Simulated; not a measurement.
# Ga8H8Ge8Ca7Sr, r2SCAN: a self-consistent calculation at fixed positions

Program: an electronic-structure code (development build), plane waves with its own PAW datasets. The cell is a crystal's, with a point defect. It was generated, and needn't be a real material.

## Input

Lengths are in Å, energies in eV and positions fractional. Keys for the starting density, mixing and convergence are left out.

```yaml
crystal:
  lattice:
    - [6.243629, 3.544913, 0.066728]
    - [-4.192972, 7.142744, -0.014689]
    - [-2.010839, 3.601209, 9.754235]
  atoms:
    - { symbol: Ga, position: [0.335305, 0.348048, 0.27283] }
    - { symbol: Ga, position: [0.313964, 0.809748, 0.262387] }
    - { symbol: Ga, position: [0.826224, 0.590702, 0.256608] }
    - { symbol: Ga, position: [0.861042, 0.373951, 0.790931] }
    - { symbol: Ga, position: [0.855465, 0.131505, 0.279719] }
    - { symbol: Ga, position: [0.826106, 0.847791, 0.781921] }
    - { symbol: Ga, position: [0.360032, 0.61629, 0.790273] }
    - { symbol: Ga, position: [0.349369, 0.102633, 0.781711] }
    - { symbol: H, position: [0.833937, 0.507786, 0.455441] }
    - { symbol: H, position: [0.856482, 0.992145, 0.493748] }
    - { symbol: H, position: [0.31892, 0.504334, 0.948189] }
    - { symbol: H, position: [0.32322, 0.293076, 0.456374] }
    - { symbol: H, position: [0.322583, 0.027964, 0.946473] }
    - { symbol: H, position: [0.356838, 0.753787, 0.468602] }
    - { symbol: H, position: [0.813476, 0.257979, 0.969134] }
    - { symbol: H, position: [0.828706, 0.780206, 0.961105] }
    - { symbol: Ge, position: [0.674531, 0.888587, 0.220967] }
    - { symbol: Ge, position: [0.682055, 0.418285, 0.229401] }
    - { symbol: Ge, position: [0.156717, 0.170089, 0.202182] }
    - { symbol: Ge, position: [0.141587, 0.872795, 0.73398] }
    - { symbol: Ge, position: [0.162648, 0.642528, 0.223996] }
    - { symbol: Ge, position: [0.181237, 0.38837, 0.704786] }
    - { symbol: Ge, position: [0.647337, 0.156589, 0.690122] }
    - { symbol: Ge, position: [0.656916, 0.649196, 0.71255] }
    - { symbol: Ca, position: [0.025504, 0.984891, 0.015272] }
    - { symbol: Ca, position: [0.981465, 0.503321, 0.007069] }
    - { symbol: Ca, position: [0.5081, 0.011034, 0.498012] }
    - { symbol: Sr, position: [0.482755, 0.741452, 0.010979] }
    - { symbol: Ca, position: [0.492684, 0.431622, 0.522553] }
    - { symbol: Ca, position: [0.483897, 0.268315, 0.973104] }
    - { symbol: Ca, position: [0.98372, 0.753025, 0.486099] }
    - { symbol: Ca, position: [0.994975, 0.240523, 0.508099] }
kpoints:
  mp_grid: { grid: [3, 3, 2], shift: [0.0, 0.0, 0.0] }
magnetization:
  spin_polarized: false
scf:
  occupations: { method: fermi_dirac }
  lower_state_search: "off"
hamiltonian:
  pseudopotentials: { kind: paw }
  xc: r2scan
basis:
  ecutwfc: 500
```

## Result

- Free energy: -81187.2429 eV per cell, -2537.1013 eV per atom (its zero depends on the PAW datasets)
- Energy extrapolated to zero smearing: -81187.2164 eV per cell
- Valence electrons: 304
- k-points at the start of the run: 10
- Spin: not polarised

Electrons near each atom are the smooth valence density's integral over a sphere (radii in Å: Ga 1.40, H 0.66, Ge 1.40, Ca 1.40, Sr 1.40). The spheres may overlap, only waves up to 11 Å⁻¹ are summed, and the values aren't ionic charges.

| Atom | Electrons |
|---|---|
| Ga 1 | 12.24 |
| Ga 2 | 12.54 |
| Ga 3 | 12.86 |
| Ga 4 | 12.11 |
| Ga 5 | 12.17 |
| Ga 6 | 12.31 |
| Ga 7 | 12.44 |
| Ga 8 | 12.43 |
| H 9 | 0.65 |
| H 10 | 0.64 |
| H 11 | 0.72 |
| H 12 | 0.70 |
| H 13 | 0.72 |
| H 14 | 0.60 |
| H 15 | 0.66 |
| H 16 | 0.68 |
| Ge 17 | 12.96 |
| Ge 18 | 13.74 |
| Ge 19 | 13.20 |
| Ge 20 | 13.14 |
| Ge 21 | 13.69 |
| Ge 22 | 13.08 |
| Ge 23 | 13.16 |
| Ge 24 | 13.20 |
| Ca 25 | 8.40 |
| Ca 26 | 8.42 |
| Ca 27 | 8.37 |
| Sr 28 | 8.10 |
| Ca 29 | 8.57 |
| Ca 30 | 8.39 |
| Ca 31 | 8.35 |
| Ca 32 | 8.42 |

Long-wave Fourier components of the smooth valence density, as the integral over the cell of the density times exp(-iG·r), in electrons:

| h k l | d, Å | Re | Im |
|---|---|---|---|
| 0 0 1 | 9.760 | 2.43 | -0.86 |
| 0 1 0 | 7.633 | -10.2 | -1.02 |
| 0 1 1 | 7.615 | -1.64 | 13.8 |
| 1 0 0 | 7.178 | 2.20 | -0.55 |
| 1 0 1 | 5.834 | 4.44 | -15.8 |
| 1 0 -1 | 5.733 | 2.28 | 3.79 |
| 1 -1 0 | 5.283 | 4.60 | -3.77 |
| 1 -1 -1 | 5.239 | -3.37 | -4.94 |
| 1 1 1 | 5.207 | -6.45 | -15.2 |
| 1 1 0 | 5.176 | -0.15 | 1.26 |
| 0 1 -1 | 5.125 | -2.54 | 3.47 |
| 0 1 2 | 5.108 | 6.40 | -9.61 |
| 0 0 2 | 4.880 | -103 | -10.2 |
| 1 -1 1 | 4.218 | 6.90 | 0.30 |

This state isn't known to be the ground state.
